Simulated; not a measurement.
# Bi4Ce2Au2, PBE: a self-consistent calculation at fixed positions

Program: an electronic-structure code (development build), plane waves with its own PAW datasets. The cell is strained, with displaced atoms. It was generated, and needn't be a real material.

## Input

Lengths are in Å, energies in eV and positions fractional. Keys for the starting density, mixing and convergence are left out.

```yaml
crystal:
  lattice:
    - [4.701495, -0.033327, 0.024568]
    - [-0.033327, 4.689049, 0.000176]
    - [0.052752, 0.000379, 9.982717]
  atoms:
    - { symbol: Bi, position: [0.226337, 0.280272, 0.809411], spin: 0.0 }
    - { symbol: Bi, position: [0.76368, 0.715858, 0.176524], spin: 0.0 }
    - { symbol: Ce, position: [0.717502, 0.776475, 0.761869], spin: 1.0 }
    - { symbol: Ce, position: [0.270885, 0.256654, 0.261061], spin: -1.0 }
    - { symbol: Bi, position: [0.767396, 0.263973, 0.505095], spin: 0.0 }
    - { symbol: Bi, position: [0.214874, 0.697034, 0.503442], spin: 0.0 }
    - { symbol: Au, position: [0.800244, 0.220482, 0.994737], spin: 0.0 }
    - { symbol: Au, position: [0.23659, 0.774285, 0.006273], spin: 0.0 }
kpoints:
  mp_grid: { grid: [4, 4, 2], shift: [0.5, 0.0, 0.0] }
magnetization:
  spin_polarized: true
scf:
  occupations: { method: fermi_dirac }
hamiltonian:
  pseudopotentials: { kind: paw }
  xc: pbe
basis:
  ecutwfc: 420
```

## Result

- Free energy: -89039.9976 eV per cell, -11129.9997 eV per atom (its zero depends on the PAW datasets)
- Energy extrapolated to zero smearing: -89039.7963 eV per cell
- Valence electrons: 122
- k-points at the start of the run: 16
- Spin: collinear
- Total spin moment of the cell: about 0.0 μB

Electrons near each atom are the smooth valence density's integral over a sphere (radii in Å: Bi 1.40, Ce 1.40, Au 1.40). The spheres may overlap, only waves up to 11 Å⁻¹ are summed, and the values aren't ionic charges. The spin moments are the program's own, from other spheres that don't overlap.

| Atom | Electrons | Spin moment, μB |
|---|---|---|
| Bi 1 | 12.92 | -0.01 |
| Bi 2 | 12.92 | 0.01 |
| Ce 3 | 9.31 | 0.81 |
| Ce 4 | 9.31 | -0.84 |
| Bi 5 | 12.92 | 0.00 |
| Bi 6 | 12.92 | 0.00 |
| Au 7 | 17.86 | 0.00 |
| Au 8 | 17.83 | 0.00 |

Long-wave Fourier components of the smooth valence density, as its integral over the cell times exp(-iG·r), in electrons:

| h k l | d, Å | Re | Im |
|---|---|---|---|
| 0 0 1 | 9.982 | 19.6 | 1.14 |
| 0 0 2 | 4.991 | 23.0 | -0.43 |
| 1 0 0 | 4.701 | 9.79 | -0.51 |
| 0 1 0 | 4.689 | -3.03 | -0.63 |
| 1 0 1 | 4.270 | 7.32 | 1.35 |
| 0 1 1 | 4.244 | 13.8 | 4.02 |
| 0 1 -1 | 4.244 | 1.68 | 0.89 |
| 1 0 -1 | 4.236 | -0.81 | 0.70 |
| 1 0 2 | 3.440 | 20.0 | 0.78 |
| 0 1 2 | 3.418 | 17.0 | 1.49 |
| 0 1 -2 | 3.417 | -12.2 | 0.22 |
| 1 0 -2 | 3.404 | -3.01 | 0.70 |
| 1 -1 0 | 3.344 | -14.2 | 6.15 |
| 0 0 3 | 3.327 | -8.63 | -1.02 |

This state isn't known to be the ground state. An open f shell has many self-consistent states, and a run often ends in a higher one.
